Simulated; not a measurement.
# CrF6Ta2, a composed functional: a self-consistent calculation at fixed positions

Program: an electronic-structure code (development build), plane waves with its own PAW datasets. The cell is a known structure type with other elements put in, at an estimated volume. It was generated, and needn't be a real material.

## Input

Lengths are in Å, energies in eV and positions fractional. Keys for the starting density, mixing and convergence are left out.

```yaml
crystal:
  lattice:
    - [0.0, 3.7116444, 3.7116444]
    - [3.7116444, 0.0, 3.7116444]
    - [3.7116444, 3.7116444, 0.0]
  atoms:
    - { symbol: Cr, position: [0.0, 0.0, 0.0] }
    - { symbol: F, position: [0.79, 0.21, 0.21] }
    - { symbol: F, position: [0.21, 0.79, 0.21] }
    - { symbol: F, position: [0.21, 0.79, 0.79] }
    - { symbol: F, position: [0.79, 0.21, 0.79] }
    - { symbol: F, position: [0.21, 0.21, 0.79] }
    - { symbol: F, position: [0.79, 0.79, 0.21] }
    - { symbol: Ta, position: [0.25, 0.25, 0.25] }
    - { symbol: Ta, position: [0.75, 0.75, 0.75] }
kpoints:
  mp_grid: { grid: [4, 4, 4], shift: [0.0, 0.0, 0.0] }
magnetization:
  spin_polarized: false
scf:
  occupations: { method: fermi_dirac }
  lower_state_search: "off"
hamiltonian:
  pseudopotentials: { kind: paw }
  xc: { exchange: r2scan, correlation: pbesol }
basis:
  ecutwfc: 500
```

## Result

- Free energy: -28147.6473 eV per cell, -3127.5164 eV per atom (its zero depends on the PAW datasets)
- Energy extrapolated to zero smearing: -28147.4821 eV per cell
- Valence electrons: 82
- k-points at the start of the run: 8
- Spin: not polarised

Electrons near each atom are the smooth valence density's integral over a sphere (radii in Å: Cr 1.40, F 0.96, Ta 1.40). The spheres may overlap, only waves up to 11 Å⁻¹ are summed, and the values aren't ionic charges.

| Atom | Electrons |
|---|---|
| Cr 1 | 22.73 |
| F 2 | 7.03 |
| F 3 | 7.03 |
| F 4 | 7.03 |
| F 5 | 7.03 |
| F 6 | 7.03 |
| F 7 | 7.03 |
| Ta 8 | 10.80 |
| Ta 9 | 10.80 |

Long-wave Fourier components of the smooth valence density, as its integral over the cell times exp(-iG·r), in electrons:

| h k l | d, Å | Re | Im |
|---|---|---|---|
| 0 0 1 | 4.286 | 20.4 | 0.00 |
| 0 1 0 | 4.286 | 20.4 | 0.00 |
| 1 0 0 | 4.286 | 20.4 | 0.00 |
| 1 1 1 | 4.286 | 20.4 | 0.00 |
| 0 1 1 | 3.712 | 7.75 | 0.00 |
| 1 0 1 | 3.712 | 7.75 | 0.00 |
| 1 1 0 | 3.712 | 7.75 | 0.00 |
| 0 1 -1 | 2.624 | 12.0 | 0.00 |
| 1 0 -1 | 2.624 | 12.0 | 0.00 |
| 1 1 2 | 2.624 | 12.0 | 0.00 |
| 1 2 1 | 2.624 | 12.0 | 0.00 |
| 1 -1 0 | 2.624 | 12.0 | 0.00 |
| 2 1 1 | 2.624 | 12.0 | 0.00 |
| 0 1 2 | 2.238 | 5.86 | 0.00 |

This state isn't known to be the ground state.
